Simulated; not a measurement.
# MnCl6K2, BLYP: a self-consistent calculation at fixed positions

Program: an electronic-structure code (development build), plane waves with its own PAW datasets. The cell is a known structure type with other elements put in, at an estimated volume. It was generated, and needn't be a real material.

## Input

Lengths are in Å, energies in eV and positions fractional. Keys for the starting density, mixing and convergence are left out.

```yaml
crystal:
  lattice:
    - [0.0, 4.964602, 4.964602]
    - [4.964602, 0.0, 4.964602]
    - [4.964602, 4.964602, 0.0]
  atoms:
    - { symbol: Mn, position: [0.0, 0.0, 0.0] }
    - { symbol: Cl, position: [0.765, 0.235, 0.235] }
    - { symbol: Cl, position: [0.235, 0.765, 0.235] }
    - { symbol: Cl, position: [0.235, 0.765, 0.765] }
    - { symbol: Cl, position: [0.765, 0.235, 0.765] }
    - { symbol: Cl, position: [0.235, 0.235, 0.765] }
    - { symbol: Cl, position: [0.765, 0.765, 0.235] }
    - { symbol: K, position: [0.25, 0.25, 0.25] }
    - { symbol: K, position: [0.75, 0.75, 0.75] }
kpoints:
  mp_grid: { grid: [3, 3, 3], shift: [0.0, 0.0, 0.0] }
magnetization:
  spin_polarized: false
scf:
  occupations: { method: fermi_dirac }
  lower_state_search: "off"
hamiltonian:
  pseudopotentials: { kind: paw }
  xc: blyp
total_charge: -1
basis:
  ecutwfc: 420
```

## Result

- Free energy: -13509.0329 eV per cell, -1501.0037 eV per atom (its zero depends on the PAW datasets)
- Energy extrapolated to zero smearing: -13508.8557 eV per cell
- Valence electrons: 76
- k-points at the start of the run: 4
- Spin: not polarised

Electrons near each atom are the smooth valence density's integral over a sphere (radii in Å: Mn 1.40, Cl 1.28, K 1.40). The spheres may overlap, only waves up to 11 Å⁻¹ are summed, and the values aren't ionic charges.

| Atom | Electrons |
|---|---|
| Mn 1 | 14.64 |
| Cl 2 | 6.25 |
| Cl 3 | 6.25 |
| Cl 4 | 6.25 |
| Cl 5 | 6.25 |
| Cl 6 | 6.25 |
| Cl 7 | 6.25 |
| K 8 | 7.80 |
| K 9 | 7.80 |

Long-wave Fourier components of the smooth valence density, as its integral over the cell times exp(-iG·r), in electrons:

| h k l | d, Å | Re | Im |
|---|---|---|---|
| 0 1 0 | 5.733 | 16.5 | 0.00 |
| 1 0 0 | 5.733 | 16.5 | 0.00 |
| 1 1 1 | 5.733 | 16.5 | 0.00 |
| 0 0 1 | 5.733 | 16.5 | 0.00 |
| 0 1 1 | 4.965 | 10.2 | 0.00 |
| 1 0 1 | 4.965 | 10.2 | 0.00 |
| 1 1 0 | 4.965 | 10.2 | 0.00 |
| 0 1 -1 | 3.510 | 14.2 | 0.00 |
| 1 0 -1 | 3.510 | 14.2 | 0.00 |
| 1 1 2 | 3.510 | 14.2 | 0.00 |
| 1 2 1 | 3.510 | 14.2 | 0.00 |
| 1 -1 0 | 3.510 | 14.2 | 0.00 |
| 2 1 1 | 3.510 | 14.2 | 0.00 |
| 0 2 1 | 2.994 | 9.66 | 0.00 |

This state isn't known to be the ground state.
